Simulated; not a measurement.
# Sb2Pb5Te2S6, PBE: a self-consistent calculation at fixed positions

Program: an electronic-structure code (development build), plane waves with its own PAW datasets. The cell is a known structure type with other elements put in, then strained and with its atoms displaced. It was generated, and needn't be a real material.

## Input

Lengths are in Å, energies in eV and positions fractional. Keys for the starting density, mixing and convergence are left out.

```yaml
crystal:
  lattice:
    - [4.176806, 0.002496, -0.00315]
    - [-2.086242, 3.620322, 0.008161]
    - [-0.020277, 0.048956, 26.896769]
  atoms:
    - { symbol: Sb, position: [0.999078, 0.993141, 0.121042] }
    - { symbol: Sb, position: [0.019852, 0.02771, 0.879161] }
    - { symbol: Pb, position: [0.316602, 0.68363, 0.750389] }
    - { symbol: Pb, position: [0.676533, 0.322131, 0.246828] }
    - { symbol: Pb, position: [0.330228, 0.666848, 0.375923] }
    - { symbol: Pb, position: [0.672903, 0.32553, 0.625312] }
    - { symbol: Pb, position: [0.991256, 0.013879, 0.498965] }
    - { symbol: Te, position: [0.328098, 0.682134, 0.946213] }
    - { symbol: Te, position: [0.667078, 0.331715, 0.058023] }
    - { symbol: S, position: [0.354659, 0.669276, 0.184628] }
    - { symbol: S, position: [0.660583, 0.315795, 0.815872] }
    - { symbol: S, position: [0.994505, 0.00302, 0.311269] }
    - { symbol: S, position: [0.990593, 0.988623, 0.690212] }
    - { symbol: S, position: [0.335555, 0.661554, 0.563784] }
    - { symbol: S, position: [0.672496, 0.330614, 0.435113] }
kpoints:
  mp_grid: { grid: [5, 5, 1], shift: [0.0, 0.0, 0.5] }
magnetization:
  spin_polarized: false
scf:
  occupations: { method: gaussian, width: 0.1939 }
  lower_state_search: "off"
hamiltonian:
  pseudopotentials: { kind: paw }
  xc: pbe
basis:
  ecutwfc: 420
```

## Result

- Free energy: -91879.3897 eV per cell, -6125.2926 eV per atom (its zero depends on the PAW datasets)
- Energy extrapolated to zero smearing: -91879.3867 eV per cell
- Valence electrons: 168
- k-points at the start of the run: 13
- Spin: not polarised

Electrons near each atom are the smooth valence density's integral over a sphere (radii in Å: Sb 1.40, Pb 1.40, Te 1.40, S 1.32). The spheres may overlap, only waves up to 11 Å⁻¹ are summed, and the values aren't ionic charges.

| Atom | Electrons |
|---|---|
| Sb 1 | 12.90 |
| Sb 2 | 12.86 |
| Pb 3 | 11.88 |
| Pb 4 | 11.87 |
| Pb 5 | 11.88 |
| Pb 6 | 11.87 |
| Pb 7 | 11.87 |
| Te 8 | 14.03 |
| Te 9 | 14.06 |
| S 10 | 5.23 |
| S 11 | 5.22 |
| S 12 | 5.25 |
| S 13 | 5.27 |
| S 14 | 5.26 |
| S 15 | 5.28 |

Long-wave Fourier components of the smooth valence density, as its integral over the cell times exp(-iG·r), in electrons:

| h k l | d, Å | Re | Im |
|---|---|---|---|
| 0 0 1 | 26.897 | 7.60 | -0.45 |
| 0 0 2 | 13.448 | 3.55 | -0.75 |
| 0 0 3 | 8.966 | -3.25 | -1.14 |
| 0 0 4 | 6.724 | -10.3 | 1.32 |
| 0 0 5 | 5.379 | -14.8 | 0.04 |
| 0 0 6 | 4.483 | -20.5 | 0.04 |
| 0 0 7 | 3.842 | -20.4 | 1.50 |
| 0 1 0 | 3.622 | 3.48 | -1.74 |
| 1 0 0 | 3.620 | 2.12 | -0.34 |
| 1 -1 0 | 3.616 | -3.95 | 1.16 |
| 0 1 1 | 3.591 | -5.32 | 1.19 |
| 1 0 1 | 3.588 | 10.2 | -0.81 |
| 1 0 -1 | 3.588 | -8.73 | -2.27 |
| 0 1 -1 | 3.587 | 9.01 | -0.78 |

This state isn't known to be the ground state.
